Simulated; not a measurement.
# Pb4As2O6Cl4, a composed functional: a self-consistent calculation at fixed positions

Program: an electronic-structure code (development build), plane waves with its own PAW datasets. The cell is strained, with displaced atoms. It was generated, and needn't be a real material.

## Input

Lengths are in Å, energies in eV and positions fractional. Keys for the starting density, mixing and convergence are left out.

```yaml
crystal:
  lattice:
    - [6.295578, -0.034927, -0.072026]
    - [-0.030105, 5.457896, 0.062371]
    - [-0.214326, 0.105509, 9.158605]
  atoms:
    - { symbol: Pb, position: [0.304069, 0.243371, 0.44571] }
    - { symbol: Pb, position: [0.689951, 0.743278, 0.567345] }
    - { symbol: Pb, position: [0.496857, 0.281587, 0.84918] }
    - { symbol: Pb, position: [0.460325, 0.727919, 0.165432] }
    - { symbol: As, position: [0.791753, 0.258906, 0.292835] }
    - { symbol: As, position: [0.237706, 0.735631, 0.669735] }
    - { symbol: O, position: [0.75972, 0.262678, 0.129652] }
    - { symbol: O, position: [0.278743, 0.710127, 0.87456] }
    - { symbol: O, position: [0.604841, 0.992958, 0.362964] }
    - { symbol: O, position: [0.412264, 0.491154, 0.639866] }
    - { symbol: O, position: [0.437407, 0.991849, 0.642646] }
    - { symbol: O, position: [0.590147, 0.490055, 0.369292] }
    - { symbol: Cl, position: [0.251305, 0.24489, 0.087106] }
    - { symbol: Cl, position: [0.759025, 0.726689, 0.9177] }
    - { symbol: Cl, position: [0.86796, 0.280852, 0.688578] }
    - { symbol: Cl, position: [0.145234, 0.74362, 0.325271] }
kpoints:
  mp_grid: { grid: [3, 4, 2], shift: [0.0, 0.0, 0.5] }
magnetization:
  spin_polarized: false
scf:
  occupations: { method: fermi_dirac }
  lower_state_search: "off"
hamiltonian:
  pseudopotentials: { kind: paw }
  xc:
    exchange: { pbe: { weight: 1.0, kappa: 1.102, mu: 0.2592 } }
    correlation: { pbe: { weight: 1.0, beta: 0.0777 } }
basis:
  ecutwfc: 420
```

## Result

- Free energy: -65442.8765 eV per cell, -4090.1798 eV per atom (its zero depends on the PAW datasets)
- Energy extrapolated to zero smearing: -65442.7288 eV per cell
- Valence electrons: 150
- k-points at the start of the run: 12
- Spin: not polarised

Electrons near each atom are the smooth valence density's integral over a sphere (radii in Å: Pb 1.40, As 1.40, O 0.95, Cl 1.28). The spheres may overlap, only waves up to 11 Å⁻¹ are summed, and the values aren't ionic charges.

| Atom | Electrons |
|---|---|
| Pb 1 | 11.90 |
| Pb 2 | 11.96 |
| Pb 3 | 11.84 |
| Pb 4 | 11.85 |
| As 5 | 15.67 |
| As 6 | 14.83 |
| O 7 | 5.95 |
| O 8 | 5.52 |
| O 9 | 5.63 |
| O 10 | 5.81 |
| O 11 | 5.70 |
| O 12 | 5.67 |
| Cl 13 | 6.20 |
| Cl 14 | 6.13 |
| Cl 15 | 6.21 |
| Cl 16 | 6.28 |

Long-wave Fourier components of the smooth valence density, as its integral over the cell times exp(-iG·r), in electrons:

| h k l | d, Å | Re | Im |
|---|---|---|---|
| 0 0 1 | 9.154 | -21.4 | -0.58 |
| 1 0 0 | 6.292 | -38.4 | -2.46 |
| 0 1 0 | 5.457 | -9.36 | -0.20 |
| 1 0 -1 | 5.271 | -13.0 | 4.82 |
| 1 0 1 | 5.103 | 18.9 | -2.40 |
| 0 1 1 | 4.734 | -19.0 | -6.39 |
| 0 1 -1 | 4.641 | 14.4 | -0.34 |
| 0 0 2 | 4.577 | -15.6 | -3.80 |
| 1 -1 0 | 4.144 | -12.6 | 3.94 |
| 1 1 0 | 4.101 | 16.9 | -2.78 |
| 1 -1 -1 | 3.833 | -11.5 | -4.09 |
| 1 0 -2 | 3.764 | 6.60 | -3.46 |
| 1 1 -1 | 3.751 | 18.3 | 4.19 |
| 1 1 1 | 3.735 | -5.20 | -3.21 |

This state isn't known to be the ground state.
